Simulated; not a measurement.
# Ni2F4, PBE: a self-consistent calculation at fixed positions

Program: an electronic-structure code (development build), plane waves with its own PAW datasets. The cell matches entry 2100985 of the Crystallography Open Database, at 0.962 times its volume per atom.

## Input

Lengths are in Å, energies in eV and positions fractional. Keys for the starting density, mixing and convergence are left out.

```yaml
crystal:
  lattice:
    - [4.58984239, 0.0, 0.0]
    - [0.0, 4.58984239, 0.0]
    - [0.0, 0.0, 3.04390348]
  atoms:
    - { symbol: Ni, position: [0.0, 0.0, 0.0] }
    - { symbol: Ni, position: [0.5, 0.5, 0.5] }
    - { symbol: F, position: [0.30356, 0.30356, 0.0] }
    - { symbol: F, position: [0.19644, 0.80356, 0.5] }
    - { symbol: F, position: [0.69644, 0.69644, 0.0] }
    - { symbol: F, position: [0.80356, 0.19644, 0.5] }
kpoints:
  mp_grid: { grid: [4, 4, 6], shift: [0.5, 0.5, 0.5] }
magnetization:
  spin_polarized: true
scf:
  occupations: { method: fermi_dirac, width: 0.1477 }
hamiltonian:
  pseudopotentials: { kind: paw }
  xc: pbe
basis:
  ecutwfc: 420
```

## Result

- Free energy: -14911.9340 eV per cell, -2485.3223 eV per atom (its zero depends on the PAW datasets)
- Energy extrapolated to zero smearing: -14911.9273 eV per cell
- Valence electrons: 64
- k-points at the start of the run: 48 (the crystal's symmetry wasn't imposed)
- Spin: collinear
- Total spin moment of the cell: about 0.0 μB

Electrons near each atom are the smooth valence density's integral over a sphere (radii in Å: Ni 1.38, F 0.96). The spheres may overlap, only waves up to 11 Å⁻¹ are summed, and the values aren't ionic charges. The spin moments are the program's own, from other spheres that don't overlap.

| Atom | Electrons | Spin moment, μB |
|---|---|---|
| Ni 1 | 17.81 | -1.58 |
| Ni 2 | 17.81 | 1.58 |
| F 3 | 6.74 | 0.04 |
| F 4 | 6.74 | -0.04 |
| F 5 | 6.74 | 0.04 |
| F 6 | 6.74 | -0.04 |

Long-wave Fourier components of the smooth valence density, as its integral over the cell times exp(-iG·r), in electrons:

| h k l | d, Å | Re | Im |
|---|---|---|---|
| 1 1 0 | 3.245 | 30.2 | 0.00 |
| 1 -1 0 | 3.245 | 30.2 | 0.00 |
| 0 1 1 | 2.537 | 18.2 | 0.00 |
| 0 1 -1 | 2.537 | 18.2 | 0.00 |
| 1 0 1 | 2.537 | 18.2 | 0.00 |
| 1 0 -1 | 2.537 | 18.2 | 0.00 |
| 0 2 0 | 2.295 | 9.06 | 0.00 |
| 2 0 0 | 2.295 | 9.06 | 0.00 |
| 1 1 1 | 2.220 | -15.7 | 0.00 |
| 1 1 -1 | 2.220 | -15.7 | 0.00 |
| 1 -1 1 | 2.220 | 15.7 | 0.00 |
| 1 -1 -1 | 2.220 | 15.7 | 0.00 |
| 1 2 0 | 2.053 | 9.65 | 0.00 |
| 1 -2 0 | 2.053 | -9.65 | 0.00 |

This state isn't known to be the ground state.
